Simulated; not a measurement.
# Ga2Cu, a composed functional: a self-consistent calculation at fixed positions

Program: an electronic-structure code (development build), plane waves with its own PAW datasets. The cell matches entry 1524302 of the Crystallography Open Database, at 0.983 times its volume per atom.

## Input

Lengths are in Å, energies in eV and positions fractional. Keys for the starting density, mixing and convergence are left out.

```yaml
crystal:
  lattice:
    - [2.813965, 0.0, 0.0]
    - [0.0, 2.813965, 0.0]
    - [0.0, 0.0, 5.805916]
  atoms:
    - { symbol: Ga, position: [0.5, 0.5, 0.295] }
    - { symbol: Ga, position: [0.5, 0.5, 0.705] }
    - { symbol: Cu, position: [0.0, 0.0, 0.0] }
kpoints:
  mp_grid: { grid: [5, 5, 2], shift: [0, 0, 0] }
magnetization:
  spin_polarized: false
scf:
  occupations: { method: methfessel_paxton, width: 0.0446 }
hamiltonian:
  pseudopotentials: { kind: paw }
  xc: { preset: r2scan0, exx: 0.195 }
basis:
  ecutwfc: 500
```

## Result

The hybrid ran on the mesh above. Its free energy and density were then corrected to a 6×6×3 mesh, by adding the change that an r2SCAN run showed between the two meshes.

- Free energy: -14208.3900 eV per cell, -4736.1300 eV per atom (its zero depends on the PAW datasets)
- Valence electrons: 45
- k-points at the start of the run: 12
- Spin: not polarised

Electrons near each atom are the smooth valence density's integral over a sphere (radii in Å: Ga 1.40, Cu 1.40). The spheres may overlap, only waves up to 11 Å⁻¹ are summed, and the values aren't ionic charges.

| Atom | Electrons |
|---|---|
| Ga 1 | 12.14 |
| Ga 2 | 12.14 |
| Cu 3 | 18.77 |

Long-wave Fourier components of the smooth valence density, as its integral over the cell times exp(-iG·r), in electrons:

| h k l | d, Å | Re | Im |
|---|---|---|---|
| 0 0 1 | 5.806 | 11.1 | 0.00 |
| 0 0 2 | 2.903 | -0.60 | 0.00 |
| 0 1 0 | 2.814 | -3.34 | 0.00 |
| 1 0 0 | 2.814 | -3.34 | 0.00 |
| 0 1 1 | 2.532 | 18.0 | 0.00 |
| 0 1 -1 | 2.532 | 18.0 | 0.00 |
| 1 0 1 | 2.532 | 18.0 | 0.00 |
| 1 0 -1 | 2.532 | 18.0 | 0.00 |
| 0 1 2 | 2.021 | 23.2 | 0.00 |
| 0 1 -2 | 2.021 | 23.2 | 0.00 |
| 1 0 2 | 2.021 | 23.2 | 0.00 |
| 1 0 -2 | 2.021 | 23.2 | 0.00 |
| 1 1 0 | 1.990 | 25.2 | 0.00 |
| 1 -1 0 | 1.990 | 25.2 | 0.00 |

This state isn't known to be the ground state.
